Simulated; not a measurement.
# Br2Cs2F8, r2SCAN: a self-consistent calculation at fixed positions

Program: an electronic-structure code (development build), plane waves with its own PAW datasets. The cell is a known structure type with other elements put in, at an estimated volume. It was generated, and needn't be a real material.

## Input

Lengths are in Å, energies in eV and positions fractional. Keys for the starting density, mixing and convergence are left out.

```yaml
crystal:
  lattice:
    - [0.0, 6.411084, 0.0]
    - [6.411084, 0.0, 0.0]
    - [3.205542, 3.205542, -5.834869]
  atoms:
    - { symbol: Br, position: [0.5, 0.0, 0.0] }
    - { symbol: Br, position: [0.0, 0.5, 0.0] }
    - { symbol: Cs, position: [0.25, 0.25, 0.5] }
    - { symbol: Cs, position: [0.75, 0.75, 0.5] }
    - { symbol: F, position: [0.7667, 0.2667, 0.7668] }
    - { symbol: F, position: [0.2667, 0.4665, 0.7668] }
    - { symbol: F, position: [0.4665, 0.9665, 0.7668] }
    - { symbol: F, position: [0.9665, 0.7667, 0.7668] }
    - { symbol: F, position: [0.7333, 0.5335, 0.2332] }
    - { symbol: F, position: [0.2333, 0.7333, 0.2332] }
    - { symbol: F, position: [0.0335, 0.2333, 0.2332] }
    - { symbol: F, position: [0.5335, 0.0335, 0.2332] }
kpoints:
  mp_grid: { grid: [3, 3, 3], shift: [0.0, 0.0, 0.5] }
magnetization:
  spin_polarized: false
scf:
  occupations: { method: fermi_dirac }
  lower_state_search: "off"
hamiltonian:
  pseudopotentials: { kind: paw }
  xc: r2scan
basis:
  ecutwfc: 500
```

## Result

- Free energy: -23433.0566 eV per cell, -1952.7547 eV per atom (its zero depends on the PAW datasets)
- Energy extrapolated to zero smearing: -23433.0566 eV per cell
- Valence electrons: 88
- k-points at the start of the run: 6
- Spin: not polarised

Electrons near each atom are the smooth valence density's integral over a sphere (radii in Å: Br 1.40, Cs 1.40, F 0.96). The spheres may overlap, only waves up to 11 Å⁻¹ are summed, and the values aren't ionic charges.

| Atom | Electrons |
|---|---|
| Br 1 | 6.48 |
| Br 2 | 6.48 |
| Cs 3 | 6.72 |
| Cs 4 | 6.72 |
| F 5 | 6.69 |
| F 6 | 6.69 |
| F 7 | 6.69 |
| F 8 | 6.69 |
| F 9 | 6.69 |
| F 10 | 6.69 |
| F 11 | 6.69 |
| F 12 | 6.69 |

Long-wave Fourier components of the smooth valence density, as the integral over the cell of the density times exp(-iG·r), in electrons:

| h k l | d, Å | Re | Im |
|---|---|---|---|
| 0 0 1 | 5.835 | 2.96 | 0.00 |
| 1 1 1 | 4.533 | -15.4 | 0.00 |
| 1 -1 0 | 4.533 | -15.4 | 0.00 |
| 1 1 0 | 3.580 | -16.6 | 0.00 |
| 1 -1 1 | 3.580 | -16.6 | 0.00 |
| 1 -1 -1 | 3.580 | -16.6 | 0.00 |
| 1 1 2 | 3.580 | -16.6 | 0.00 |
| 0 2 1 | 3.205 | -1.61 | 0.00 |
| 2 0 1 | 3.205 | -1.61 | 0.00 |
| 0 0 2 | 2.917 | -31.5 | 0.00 |
| 0 2 0 | 2.809 | -2.34 | 0.00 |
| 2 0 0 | 2.809 | -2.34 | 0.00 |
| 0 2 2 | 2.809 | -2.34 | 0.00 |
| 2 0 2 | 2.809 | -2.34 | 0.00 |

This state isn't known to be the ground state.
